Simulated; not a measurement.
# Sb3Hf2Au, r2SCAN: a self-consistent calculation at fixed positions

Program: an electronic-structure code (development build), plane waves with its own PAW datasets. The cell is a known structure type with other elements put in, at an estimated volume. It was generated, and needn't be a real material.

## Input

Lengths are in Å, energies in eV and positions fractional. Keys for the starting density, mixing and convergence are left out.

```yaml
crystal:
  lattice:
    - [4.134355, 0.0, 0.0]
    - [0.0, 4.134355, 0.0]
    - [0.0, 0.0, 9.108373]
  atoms:
    - { symbol: Sb, position: [0.0, 0.5, 0.3835] }
    - { symbol: Sb, position: [0.5, 0.0, 0.6165] }
    - { symbol: Hf, position: [0.0, 0.5, 0.7315] }
    - { symbol: Hf, position: [0.5, 0.0, 0.2685] }
    - { symbol: Sb, position: [0.5, 0.5, 0.0] }
    - { symbol: Au, position: [0.0, 0.0, 0.0] }
kpoints:
  mp_grid: { grid: [4, 4, 2], shift: [0.5, 0.5, 0.0] }
magnetization:
  spin_polarized: false
scf:
  occupations: { method: methfessel_paxton, width: 0.0107 }
  lower_state_search: "off"
hamiltonian:
  pseudopotentials: { kind: paw }
  xc: r2scan
basis:
  ecutwfc: 500
```

## Result

- Free energy: -64129.0117 eV per cell, -10688.1686 eV per atom (its zero depends on the PAW datasets)
- Energy extrapolated to zero smearing: -64129.0115 eV per cell
- Valence electrons: 116
- k-points at the start of the run: 6
- Spin: not polarised

Electrons near each atom are the smooth valence density's integral over a sphere (radii in Å: Sb 1.40, Hf 1.40, Au 1.40). The spheres may overlap, only waves up to 11 Å⁻¹ are summed, and the values aren't ionic charges.

| Atom | Electrons |
|---|---|
| Sb 1 | 13.12 |
| Sb 2 | 13.12 |
| Hf 3 | 23.65 |
| Hf 4 | 23.65 |
| Sb 5 | 13.09 |
| Au 6 | 17.85 |

Long-wave Fourier components of the smooth valence density, as its integral over the cell times exp(-iG·r), in electrons:

| h k l | d, Å | Re | Im |
|---|---|---|---|
| 0 0 1 | 9.108 | 5.40 | 0.00 |
| 0 0 2 | 4.554 | -12.0 | 0.00 |
| 0 1 0 | 4.134 | 3.52 | 0.00 |
| 1 0 0 | 4.134 | 3.52 | 0.00 |
| 0 1 1 | 3.765 | 3.39 | -24.9 |
| 0 1 -1 | 3.765 | 3.39 | 24.9 |
| 1 0 1 | 3.765 | 3.39 | 24.9 |
| 1 0 -1 | 3.765 | 3.39 | -24.9 |
| 0 1 2 | 3.061 | 2.94 | -9.87 |
| 0 1 -2 | 3.061 | 2.94 | 9.87 |
| 1 0 2 | 3.061 | 2.94 | 9.87 |
| 1 0 -2 | 3.061 | 2.94 | -9.87 |
| 0 0 3 | 3.036 | 43.3 | 0.00 |
| 1 1 0 | 2.923 | -31.1 | 0.00 |

This state isn't known to be the ground state.
